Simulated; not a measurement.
# ErLu, a composed functional: a self-consistent calculation at fixed positions

Program: an electronic-structure code (development build), plane waves with its own PAW datasets. The cell is a known structure type with other elements put in, at an estimated volume. It was generated, and needn't be a real material.

## Input

Lengths are in Å, energies in eV and positions fractional. Keys for the starting density, mixing and convergence are left out.

```yaml
crystal:
  lattice:
    - [3.664888, 0.0, 0.0]
    - [0.0, 3.664888, 0.0]
    - [0.0, 0.0, 3.664888]
  atoms:
    - { symbol: Er, position: [0.5, 0.5, 0.5] }
    - { symbol: Lu, position: [0.0, 0.0, 0.0] }
kpoints:
  mp_grid: { grid: [3, 3, 3], shift: [0, 0, 0] }
magnetization:
  spin_polarized: false
scf:
  occupations: { method: fermi_dirac }
hamiltonian:
  pseudopotentials: { kind: paw }
  xc: { exchange: pbe, correlation: pbe, exx: { coeff: 0.279 } }
basis:
  ecutwfc: 420
```

## Result

The hybrid ran on the mesh above. Its free energy and density were then corrected to a 5×5×5 mesh, by adding the change that a PBE run showed between the two meshes.

- Free energy: -26810.0944 eV per cell, -13405.0472 eV per atom (its zero depends on the PAW datasets)
- Valence electrons: 47
- Spin: not polarised

Electrons near each atom are the smooth valence density's integral over a sphere (radii in Å: Er 1.40, Lu 1.40). The spheres may overlap, only waves up to 11 Å⁻¹ are summed, and the values aren't ionic charges.

| Atom | Electrons |
|---|---|
| Er 1 | 20.28 |
| Lu 2 | 23.01 |

Long-wave Fourier components of the smooth valence density, as its integral over the cell times exp(-iG·r), in electrons:

| h k l | d, Å | Re | Im |
|---|---|---|---|
| 0 0 1 | 3.665 | 2.71 | 0.00 |
| 0 1 0 | 3.665 | 2.64 | 0.00 |
| 1 0 0 | 3.665 | 2.64 | 0.00 |
| 0 1 1 | 2.591 | 28.8 | 0.00 |
| 0 1 -1 | 2.591 | 28.8 | 0.00 |
| 1 0 1 | 2.591 | 28.8 | 0.00 |
| 1 0 -1 | 2.591 | 28.8 | 0.00 |
| 1 1 0 | 2.591 | 28.7 | 0.00 |
| 1 -1 0 | 2.591 | 28.8 | 0.00 |
| 1 1 1 | 2.116 | 2.23 | 0.00 |
| 1 1 -1 | 2.116 | 2.24 | 0.00 |
| 1 -1 1 | 2.116 | 2.25 | 0.00 |
| 1 -1 -1 | 2.116 | 2.25 | 0.00 |
| 0 0 2 | 1.832 | 20.8 | 0.00 |

A later search on this cell and these settings reached a lower state, so the state above isn't the ground state.
